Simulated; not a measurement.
# Pt4Sb8, PBE: a self-consistent calculation at fixed positions

Program: an electronic-structure code (development build), plane waves with its own PAW datasets. The cell is a slab in vacuum. It was generated, and needn't be a real material.

## Input

Lengths are in Å, energies in eV and positions fractional. Keys for the starting density, mixing and convergence are left out.

```yaml
crystal:
  lattice:
    - [6.466456, 0.0, 0.0]
    - [0.026921, -6.461754, 0.0]
    - [0.0, 0.0, 15.190546]
  atoms:
    - { symbol: Pt, position: [0.986593, 0.956062, 0.39896] }
    - { symbol: Pt, position: [0.508952, 0.996181, 0.189442] }
    - { symbol: Pt, position: [0.017824, 0.469275, 0.19256] }
    - { symbol: Pt, position: [0.48189, 0.477628, 0.397833] }
    - { symbol: Sb, position: [0.383842, 0.398062, 0.124809] }
    - { symbol: Sb, position: [0.892066, 0.62592, 0.0317] }
    - { symbol: Sb, position: [0.633691, 0.12613, 0.341982] }
    - { symbol: Sb, position: [0.10399, 0.861616, 0.239455] }
    - { symbol: Sb, position: [0.625901, 0.624241, 0.230209] }
    - { symbol: Sb, position: [0.135025, 0.3653, 0.338832] }
    - { symbol: Sb, position: [0.373286, 0.867014, 0.030698] }
    - { symbol: Sb, position: [0.868541, 0.104502, 0.133014] }
kpoints:
  mp_grid: { grid: [3, 3, 1], shift: [0.0, 0.5, 0.0] }
magnetization:
  spin_polarized: false
scf:
  occupations: { method: fermi_dirac }
  lower_state_search: "off"
hamiltonian:
  pseudopotentials: { kind: paw }
  xc: pbe
basis:
  ecutwfc: 420
```

## Result

- Free energy: -101964.9810 eV per cell, -8497.0818 eV per atom (its zero depends on the PAW datasets)
- Energy extrapolated to zero smearing: -101964.8550 eV per cell
- Valence electrons: 192
- k-points at the start of the run: 5
- Spin: not polarised

Electrons near each atom are the smooth valence density's integral over a sphere (radii in Å: Pt 1.40, Sb 1.40). The spheres may overlap, only waves up to 11 Å⁻¹ are summed, and the values aren't ionic charges.

| Atom | Electrons |
|---|---|
| Pt 1 | 16.82 |
| Pt 2 | 17.17 |
| Pt 3 | 17.24 |
| Pt 4 | 16.89 |
| Sb 5 | 13.12 |
| Sb 6 | 12.90 |
| Sb 7 | 13.08 |
| Sb 8 | 13.16 |
| Sb 9 | 13.16 |
| Sb 10 | 13.15 |
| Sb 11 | 12.90 |
| Sb 12 | 13.16 |

Long-wave Fourier components of the smooth valence density, as its integral over the cell times exp(-iG·r), in electrons:

| h k l | d, Å | Re | Im |
|---|---|---|---|
| 0 0 1 | 15.191 | 20.3 | -134 |
| 0 0 2 | 7.595 | -29.0 | -8.58 |
| 1 0 0 | 6.466 | 1.22 | -0.34 |
| 0 1 0 | 6.462 | -1.05 | 2.73 |
| 1 0 1 | 5.950 | 0.15 | -1.43 |
| 1 0 -1 | 5.950 | -1.41 | 0.91 |
| 0 1 1 | 5.946 | -7.00 | 17.2 |
| 0 1 -1 | 5.946 | 4.66 | 16.3 |
| 0 0 3 | 5.064 | 2.41 | -24.1 |
| 1 0 2 | 4.924 | -0.24 | -0.60 |
| 1 0 -2 | 4.924 | -3.04 | -3.54 |
| 0 1 2 | 4.922 | 7.46 | 10.3 |
| 0 1 -2 | 4.922 | -8.17 | 8.35 |
| 1 1 0 | 4.580 | 1.97 | 13.6 |

This state isn't known to be the ground state.
